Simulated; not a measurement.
# N8Zn4Yb4, PBE: a self-consistent calculation at fixed positions

Program: an electronic-structure code (development build), plane waves with its own PAW datasets. The cell is a known structure type with other elements put in, then strained and with its atoms displaced. It was generated, and needn't be a real material.

## Input

Lengths are in Å, energies in eV and positions fractional. Keys for the starting density, mixing and convergence are left out.

```yaml
crystal:
  lattice:
    - [3.157506, -0.066402, 0.041345]
    - [-0.115758, 5.635684, -0.023751]
    - [0.140326, -0.046242, 11.019996]
  atoms:
    - { symbol: "N", position: [0.267792, 0.274653, 0.472913] }
    - { symbol: "N", position: [0.756796, 0.252948, 0.961942] }
    - { symbol: "N", position: [0.748128, 0.74614, 0.536643] }
    - { symbol: "N", position: [0.269217, 0.729588, 0.044939] }
    - { symbol: Zn, position: [0.268511, 0.797314, 0.623573] }
    - { symbol: Zn, position: [0.748662, 0.687191, 0.127105] }
    - { symbol: Zn, position: [0.749434, 0.21602, 0.368511] }
    - { symbol: Zn, position: [0.288556, 0.296395, 0.865739] }
    - { symbol: "N", position: [0.286591, 0.043094, 0.751832] }
    - { symbol: "N", position: [0.738284, 0.458984, 0.241952] }
    - { symbol: "N", position: [0.75415, 0.973099, 0.244608] }
    - { symbol: "N", position: [0.265439, 0.545635, 0.741397] }
    - { symbol: Yb, position: [0.235584, 0.192472, 0.134787] }
    - { symbol: Yb, position: [0.766018, 0.303977, 0.634143] }
    - { symbol: Yb, position: [0.756758, 0.800487, 0.87397] }
    - { symbol: Yb, position: [0.255138, 0.686166, 0.371568] }
kpoints:
  mp_grid: { grid: [6, 3, 2], shift: [0.0, 0.5, 0.0] }
magnetization:
  spin_polarized: false
scf:
  occupations: { method: fermi_dirac }
  lower_state_search: "off"
hamiltonian:
  pseudopotentials: { kind: paw }
  xc: pbe
basis:
  ecutwfc: 420
```

## Result

- Free energy: -71530.2320 eV per cell, -4470.6395 eV per atom (its zero depends on the PAW datasets)
- Energy extrapolated to zero smearing: -71529.8615 eV per cell
- Valence electrons: 184
- k-points at the start of the run: 20
- Spin: not polarised

Electrons near each atom are the smooth valence density's integral over a sphere (radii in Å: N 1.02, Zn 1.40, Yb 1.40). The spheres may overlap, only waves up to 11 Å⁻¹ are summed, and the values aren't ionic charges.

| Atom | Electrons |
|---|---|
| N 1 | 4.78 |
| N 2 | 4.78 |
| N 3 | 4.86 |
| N 4 | 4.87 |
| Zn 5 | 12.53 |
| Zn 6 | 12.76 |
| Zn 7 | 12.22 |
| Zn 8 | 12.43 |
| N 9 | 4.83 |
| N 10 | 4.91 |
| N 11 | 4.81 |
| N 12 | 4.83 |
| Yb 13 | 22.17 |
| Yb 14 | 22.17 |
| Yb 15 | 22.07 |
| Yb 16 | 22.10 |

Long-wave Fourier components of the smooth valence density, as its integral over the cell times exp(-iG·r), in electrons:

| h k l | d, Å | Re | Im |
|---|---|---|---|
| 0 0 1 | 11.017 | -0.09 | -0.27 |
| 0 1 0 | 5.632 | -4.37 | -1.10 |
| 0 0 2 | 5.508 | -10.1 | -1.84 |
| 0 1 -1 | 5.030 | 11.5 | -0.63 |
| 0 1 1 | 4.999 | 11.1 | 1.57 |
| 0 1 -2 | 3.953 | 25.8 | 5.90 |
| 0 1 2 | 3.923 | -27.5 | 3.93 |
| 0 0 3 | 3.672 | -1.70 | 1.05 |
| 1 0 0 | 3.155 | -1.85 | 0.43 |
| 0 1 -3 | 3.087 | -10.5 | -3.11 |
| 0 1 3 | 3.066 | -11.1 | 3.73 |
| 1 0 1 | 3.054 | -13.1 | 0.53 |
| 1 0 -1 | 3.013 | 13.5 | 4.28 |
| 0 2 0 | 2.816 | -75.5 | -3.27 |

This state isn't known to be the ground state.
